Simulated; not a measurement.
# ZnON2, r2SCAN: a self-consistent calculation at fixed positions

Program: an electronic-structure code (development build), plane waves with its own PAW datasets. The cell is a known structure type with other elements put in, then strained and with its atoms displaced. It was generated, and needn't be a real material.

## Input

Lengths are in Å, energies in eV and positions fractional. Keys for the starting density, mixing and convergence are left out.

```yaml
crystal:
  lattice:
    - [3.407364, -0.012843, -0.043612]
    - [-1.714805, 3.078958, 0.006895]
    - [-1.769494, 1.006082, 4.78026]
  atoms:
    - { symbol: Zn, position: [0.997459, 0.000422, 0.996341] }
    - { symbol: O, position: [0.500908, 0.491025, 0.50001] }
    - { symbol: "N", position: [0.581542, 0.415586, 0.756983] }
    - { symbol: "N", position: [0.415664, 0.582395, 0.244441] }
kpoints:
  mp_grid: { grid: [6, 6, 4], shift: [0.0, 0.5, 0.0] }
magnetization:
  spin_polarized: false
scf:
  occupations: { method: fermi_dirac }
  lower_state_search: "off"
hamiltonian:
  pseudopotentials: { kind: paw }
  xc: r2scan
basis:
  ecutwfc: 500
```

## Result

- Free energy: -4656.5620 eV per cell, -1164.1405 eV per atom (its zero depends on the PAW datasets)
- Energy extrapolated to zero smearing: -4656.5432 eV per cell
- Valence electrons: 28
- k-points at the start of the run: 72
- Spin: not polarised

Electrons near each atom are the smooth valence density's integral over a sphere (radii in Å: Zn 1.40, O 0.95, N 1.02). The spheres may overlap, only waves up to 11 Å⁻¹ are summed, and the values aren't ionic charges.

| Atom | Electrons |
|---|---|
| Zn 1 | 11.06 |
| O 2 | 6.47 |
| N 3 | 5.44 |
| N 4 | 5.46 |

Long-wave Fourier components of the smooth valence density, as its integral over the cell times exp(-iG·r), in electrons:

| h k l | d, Å | Re | Im |
|---|---|---|---|
| 0 0 1 | 4.762 | 5.50 | 0.23 |
| 0 1 0 | 3.010 | -1.47 | -0.30 |
| 1 -1 -1 | 2.936 | -1.24 | 0.19 |
| 1 0 0 | 2.892 | -1.34 | 0.11 |
| 0 1 1 | 2.812 | 15.0 | 0.40 |
| 1 0 -1 | 2.769 | 14.8 | -0.04 |
| 1 -1 0 | 2.740 | 14.9 | -0.10 |
| 0 0 2 | 2.381 | 5.46 | 0.38 |
| 0 1 -1 | 2.341 | 7.88 | -0.01 |
| 1 -1 -2 | 2.312 | 7.65 | -0.45 |
| 1 0 1 | 2.253 | 7.73 | 0.24 |
| 1 0 -2 | 2.088 | 7.60 | -0.11 |
| 0 1 2 | 2.082 | 7.58 | 0.10 |
| 1 -1 1 | 2.047 | 7.36 | 0.47 |

This state isn't known to be the ground state.
